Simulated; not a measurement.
# F6LiVEr2, PBE +U: a self-consistent calculation at fixed positions

Program: an electronic-structure code (development build), plane waves with its own PAW datasets. The cell is a known structure type with other elements put in, at an estimated volume. It was generated, and needn't be a real material.

## Input

Lengths are in Å, energies in eV and positions fractional. Keys for the starting density, mixing and convergence are left out.

```yaml
crystal:
  lattice:
    - [0.0, 3.89300329, 3.89300329]
    - [3.89300329, 0.0, 3.89300329]
    - [3.89300329, 3.89300329, 0.0]
  atoms:
    - { symbol: F, position: [0.77, 0.23, 0.23] }
    - { symbol: F, position: [0.23, 0.77, 0.23] }
    - { symbol: F, position: [0.23, 0.77, 0.77] }
    - { symbol: F, position: [0.77, 0.23, 0.77] }
    - { symbol: F, position: [0.23, 0.23, 0.77] }
    - { symbol: F, position: [0.77, 0.77, 0.23] }
    - { symbol: Li, position: [0.5, 0.5, 0.5] }
    - { symbol: V, position: [0.0, 0.0, 0.0] }
    - { symbol: Er, position: [0.25, 0.25, 0.25] }
    - { symbol: Er, position: [0.75, 0.75, 0.75] }
kpoints:
  mp_grid: { grid: [4, 4, 4], shift: [0.0, 0.0, 0.0] }
magnetization:
  spin_polarized: true
scf:
  occupations: { method: fermi_dirac }
hamiltonian:
  pseudopotentials: { kind: paw }
  xc: pbe
  hubbard:
    projectors: all-electron-ortho-atomic
    sites:
      - { species: Er, l: f, u_eff: 3.63 }
      - { species: V, l: d, u_eff: 5.03 }
basis:
  ecutwfc: 420
```

## Result

- Free energy: -32145.2840 eV per cell, -3214.5284 eV per atom (its zero depends on the PAW datasets)
- Energy extrapolated to zero smearing: -32145.2477 eV per cell
- Valence electrons: 102
- k-points at the start of the run: 36 (the crystal's symmetry wasn't imposed)
- Spin: collinear
- Total spin moment of the cell: about 7.4 μB

Electrons near each atom are the smooth valence density's integral over a sphere (radii in Å: F 0.96, Li 1.40, V 1.40, Er 1.40). The spheres may overlap, only waves up to 11 Å⁻¹ are summed, and the values aren't ionic charges. The spin moments are the program's own, from other spheres that don't overlap.

| Atom | Electrons | Spin moment, μB |
|---|---|---|
| F 1 | 6.82 | 0.02 |
| F 2 | 6.81 | 0.02 |
| F 3 | 6.82 | 0.02 |
| F 4 | 6.81 | 0.02 |
| F 5 | 6.81 | 0.02 |
| F 6 | 6.81 | 0.02 |
| Li 7 | 3.15 | 0.00 |
| V 8 | 15.30 | 1.92 |
| Er 9 | 20.01 | 2.06 |
| Er 10 | 20.01 | 2.06 |

Long-wave Fourier components of the smooth valence density, as its integral over the cell times exp(-iG·r), in electrons:

| h k l | d, Å | Re | Im |
|---|---|---|---|
| 0 0 1 | 4.495 | 12.9 | 0.00 |
| 0 1 0 | 4.495 | 12.9 | 0.00 |
| 1 0 0 | 4.495 | 12.9 | 0.00 |
| 1 1 1 | 4.495 | 12.9 | 0.00 |
| 0 1 1 | 3.893 | -9.15 | 0.00 |
| 1 0 1 | 3.893 | -9.16 | 0.00 |
| 1 1 0 | 3.893 | -9.16 | 0.00 |
| 0 1 -1 | 2.753 | 27.7 | 0.00 |
| 1 0 -1 | 2.753 | 27.7 | 0.00 |
| 1 1 2 | 2.753 | 27.7 | 0.00 |
| 1 2 1 | 2.753 | 27.7 | 0.00 |
| 1 -1 0 | 2.753 | 27.7 | 0.00 |
| 2 1 1 | 2.753 | 27.7 | 0.00 |
| 0 1 2 | 2.348 | 4.28 | 0.00 |

This state isn't known to be the ground state. An open f shell has many self-consistent states, and a run often ends in a higher one.
